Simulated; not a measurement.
# Cs2Cl6Re, a composed functional: a self-consistent calculation at fixed positions

Program: an electronic-structure code (development build), plane waves with its own PAW datasets. The cell is a slab in vacuum. It was generated, and needn't be a real material.

## Input

Lengths are in Å, energies in eV and positions fractional. Keys for the starting density, mixing and convergence are left out.

```yaml
crystal:
  lattice:
    - [7.136037, 0.0, 0.0]
    - [-0.216183, 7.070298, 0.0]
    - [0.0, 0.0, 16.450342]
  atoms:
    - { symbol: Cs, position: [0.353075, 0.882623, 0.221634] }
    - { symbol: Cs, position: [0.84385, 0.408389, 0.226059] }
    - { symbol: Cl, position: [0.119645, 0.110644, 0.07429] }
    - { symbol: Cl, position: [0.884167, 0.870316, 0.204237] }
    - { symbol: Cl, position: [0.626822, 0.644492, 0.068777] }
    - { symbol: Cl, position: [0.372917, 0.401247, 0.234754] }
    - { symbol: Cl, position: [0.10792, 0.638999, 0.07063] }
    - { symbol: Cl, position: [0.633545, 0.096272, 0.077822] }
    - { symbol: Re, position: [0.873549, 0.856993, 0.074189] }
kpoints:
  mp_grid: { grid: [3, 3, 1], shift: [0.0, 0.0, 0.0] }
magnetization:
  spin_polarized: false
scf:
  occupations: { method: gaussian, width: 0.2389 }
  lower_state_search: "off"
hamiltonian:
  pseudopotentials: { kind: paw }
  xc:
    exchange: { pbe: { weight: 1.0, kappa: 0.661, mu: 0.2523 } }
    correlation: pbe
basis:
  ecutwfc: 420
```

## Result

- Free energy: -28817.8906 eV per cell, -3201.9878 eV per atom (its zero depends on the PAW datasets)
- Energy extrapolated to zero smearing: -28817.7142 eV per cell
- Valence electrons: 75
- k-points at the start of the run: 5
- Spin: not polarised

Electrons near each atom are the smooth valence density's integral over a sphere (radii in Å: Cs 1.40, Cl 1.28, Re 1.40). The spheres may overlap, only waves up to 11 Å⁻¹ are summed, and the values aren't ionic charges.

| Atom | Electrons |
|---|---|
| Cs 1 | 6.69 |
| Cs 2 | 6.68 |
| Cl 3 | 6.17 |
| Cl 4 | 6.41 |
| Cl 5 | 6.24 |
| Cl 6 | 6.17 |
| Cl 7 | 6.23 |
| Cl 8 | 6.19 |
| Re 9 | 13.69 |

Long-wave Fourier components of the smooth valence density, as its integral over the cell times exp(-iG·r), in electrons:

| h k l | d, Å | Re | Im |
|---|---|---|---|
| 0 0 1 | 16.450 | 43.2 | -49.0 |
| 0 0 2 | 8.225 | -2.35 | -41.0 |
| 1 0 0 | 7.133 | 9.76 | 9.88 |
| 0 1 0 | 7.070 | 8.49 | 13.9 |
| 1 0 1 | 6.544 | 13.7 | 5.52 |
| 1 0 -1 | 6.544 | 5.40 | 13.6 |
| 0 1 1 | 6.496 | 16.1 | 9.05 |
| 0 1 -1 | 6.496 | 3.06 | 15.0 |
| 0 0 3 | 5.483 | -5.45 | -14.0 |
| 1 0 2 | 5.389 | 15.0 | -2.50 |
| 1 0 -2 | 5.389 | -2.51 | 15.0 |
| 0 1 2 | 5.362 | 18.0 | -2.91 |
| 0 1 -2 | 5.362 | -3.58 | 15.7 |
| 1 -1 0 | 5.100 | 11.8 | -3.56 |

This state isn't known to be the ground state.
